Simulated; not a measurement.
# Cd4Ce4, r2SCAN +U: a self-consistent calculation at fixed positions

Program: an electronic-structure code (development build), plane waves with its own PAW datasets. The cell is strained, with displaced atoms. It was generated, and needn't be a real material.

## Input

Lengths are in Å, energies in eV and positions fractional. Keys for the starting density, mixing and convergence are left out.

```yaml
crystal:
  lattice:
    - [7.639134, 3.792674, -0.010023]
    - [-0.019088, 7.623525, -0.011732]
    - [-0.002079, -0.005866, 3.807379]
  atoms:
    - { symbol: Cd, position: [0.935775, 0.000863, 0.98139] }
    - { symbol: Cd, position: [0.015125, 0.445067, 0.036654] }
    - { symbol: Cd, position: [0.47753, 0.260169, 0.002826] }
    - { symbol: Cd, position: [0.474513, 0.770177, 0.984756] }
    - { symbol: Ce, position: [0.239373, 0.091321, 0.435491], spin: 1.0 }
    - { symbol: Ce, position: [0.25161, 0.579638, 0.485339], spin: 1.0 }
    - { symbol: Ce, position: [0.741799, 0.408772, 0.440486], spin: 1.0 }
    - { symbol: Ce, position: [0.722993, 0.884504, 0.562379], spin: 1.0 }
kpoints:
  mp_grid: { grid: [3, 3, 5], shift: [0.0, 0.5, 0.5] }
magnetization:
  spin_polarized: true
scf:
  occupations: { method: fermi_dirac }
hamiltonian:
  pseudopotentials: { kind: paw }
  xc: r2scan
  hubbard:
    projectors: all-electron-ortho-atomic
    sites: [{ species: Ce, l: f, u: 5.54, j: 0.92 }]
basis:
  ecutwfc: 500
```

## Result

- Free energy: -59431.3439 eV per cell, -7428.9180 eV per atom (its zero depends on the PAW datasets)
- Energy extrapolated to zero smearing: -59431.2441 eV per cell
- Valence electrons: 128
- k-points at the start of the run: 23
- Spin: collinear
- Total spin moment of the cell: about 6.2 μB

Electrons near each atom are the smooth valence density's integral over a sphere (radii in Å: Cd 1.40, Ce 1.40). The spheres may overlap, only waves up to 11 Å⁻¹ are summed, and the values aren't ionic charges. The spin moments are the program's own, from other spheres that don't overlap.

| Atom | Electrons | Spin moment, μB |
|---|---|---|
| Cd 1 | 18.84 | 0.02 |
| Cd 2 | 18.92 | 0.03 |
| Cd 3 | 18.89 | 0.02 |
| Cd 4 | 18.93 | 0.03 |
| Ce 5 | 9.36 | 1.18 |
| Ce 6 | 9.33 | 1.16 |
| Ce 7 | 9.34 | 1.16 |
| Ce 8 | 9.36 | 1.14 |

Long-wave Fourier components of the smooth valence density, as its integral over the cell times exp(-iG·r), in electrons:

| h k l | d, Å | Re | Im |
|---|---|---|---|
| 1 0 0 | 7.649 | -2.83 | -0.18 |
| 0 1 0 | 6.837 | 0.98 | -5.88 |
| 1 1 0 | 6.809 | -3.56 | 0.71 |
| 1 -1 0 | 4.248 | 0.04 | 13.5 |
| 2 1 0 | 4.229 | -2.51 | 6.93 |
| 2 0 0 | 3.824 | 30.5 | 14.0 |
| 1 2 0 | 3.812 | 34.7 | 9.00 |
| 0 0 1 | 3.807 | 37.4 | -3.53 |
| 0 2 0 | 3.418 | 5.43 | 15.6 |
| 1 0 -1 | 3.410 | 3.06 | 3.65 |
| 1 0 1 | 3.407 | -4.02 | -2.90 |
| 2 2 0 | 3.405 | -12.3 | 13.0 |
| 0 1 -1 | 3.330 | 9.06 | -12.2 |
| 1 1 -1 | 3.328 | 3.79 | -0.20 |

This state isn't known to be the ground state. An open f shell has many self-consistent states, and a run often ends in a higher one.
